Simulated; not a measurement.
# Bi2O9PbTa2, PBE: a self-consistent calculation at fixed positions

Program: an electronic-structure code (development build), plane waves with its own PAW datasets. The cell is a known structure type with other elements put in, at an estimated volume. It was generated, and needn't be a real material.

## Input

Lengths are in Å, energies in eV and positions fractional. Keys for the starting density, mixing and convergence are left out.

```yaml
crystal:
  lattice:
    - [-2.727768, 2.733231, 0.0]
    - [2.727768, 0.0, 12.680247]
    - [2.727768, 2.733231, 0.0]
  atoms:
    - { symbol: Bi, position: [0.202, 0.404, 0.798] }
    - { symbol: Bi, position: [0.798, 0.596, 0.202] }
    - { symbol: O, position: [0.25, 0.5, 0.25] }
    - { symbol: O, position: [0.5, 0.0, 0.5] }
    - { symbol: Pb, position: [0.0, 0.0, 0.0] }
    - { symbol: O, position: [0.088, 0.176, 0.412] }
    - { symbol: O, position: [0.412, 0.824, 0.088] }
    - { symbol: Ta, position: [0.412, 0.824, 0.588] }
    - { symbol: Ta, position: [0.588, 0.176, 0.412] }
    - { symbol: O, position: [0.324, 0.648, 0.676] }
    - { symbol: O, position: [0.676, 0.352, 0.324] }
    - { symbol: O, position: [0.912, 0.824, 0.588] }
    - { symbol: O, position: [0.588, 0.176, 0.912] }
    - { symbol: O, position: [0.75, 0.5, 0.75] }
kpoints:
  mp_grid: { grid: [5, 2, 5], shift: [0.5, 0.0, 0.5] }
magnetization:
  spin_polarized: false
scf:
  occupations: { method: fermi_dirac }
  lower_state_search: "off"
hamiltonian:
  pseudopotentials: { kind: paw }
  xc: pbe
basis:
  ecutwfc: 420
```

## Result

- Free energy: -61674.1735 eV per cell, -4405.2981 eV per atom (its zero depends on the PAW datasets)
- Energy extrapolated to zero smearing: -61674.1704 eV per cell
- Valence electrons: 124
- k-points at the start of the run: 18
- Spin: not polarised

Electrons near each atom are the smooth valence density's integral over a sphere (radii in Å: Bi 1.40, O 0.95, Pb 1.40, Ta 1.40). The spheres may overlap, only waves up to 11 Å⁻¹ are summed, and the values aren't ionic charges.

| Atom | Electrons |
|---|---|
| Bi 1 | 12.65 |
| Bi 2 | 12.65 |
| O 3 | 5.69 |
| O 4 | 5.63 |
| Pb 5 | 11.76 |
| O 6 | 5.82 |
| O 7 | 5.82 |
| Ta 8 | 11.85 |
| Ta 9 | 11.85 |
| O 10 | 5.51 |
| O 11 | 5.51 |
| O 12 | 5.82 |
| O 13 | 5.82 |
| O 14 | 5.69 |

Long-wave Fourier components of the smooth valence density, as its integral over the cell times exp(-iG·r), in electrons:

| h k l | d, Å | Re | Im |
|---|---|---|---|
| 0 1 0 | 12.680 | -1.66 | 0.00 |
| 0 2 0 | 6.340 | 7.97 | 0.00 |
| 0 3 0 | 4.227 | -18.2 | 0.00 |
| 0 0 1 | 3.817 | -8.49 | 0.00 |
| 0 1 1 | 3.817 | -8.49 | 0.00 |
| 1 0 0 | 3.817 | -8.49 | 0.00 |
| 1 -1 0 | 3.817 | -8.49 | 0.00 |
| 0 1 -1 | 3.512 | 0.36 | 0.00 |
| 0 2 1 | 3.512 | 0.36 | 0.00 |
| 1 1 0 | 3.512 | 0.36 | 0.00 |
| 1 -2 0 | 3.512 | 0.36 | 0.00 |
| 0 4 0 | 3.170 | -7.73 | 0.00 |
| 0 2 -1 | 3.072 | 24.7 | 0.00 |
| 0 3 1 | 3.072 | 24.7 | 0.00 |

This state isn't known to be the ground state.
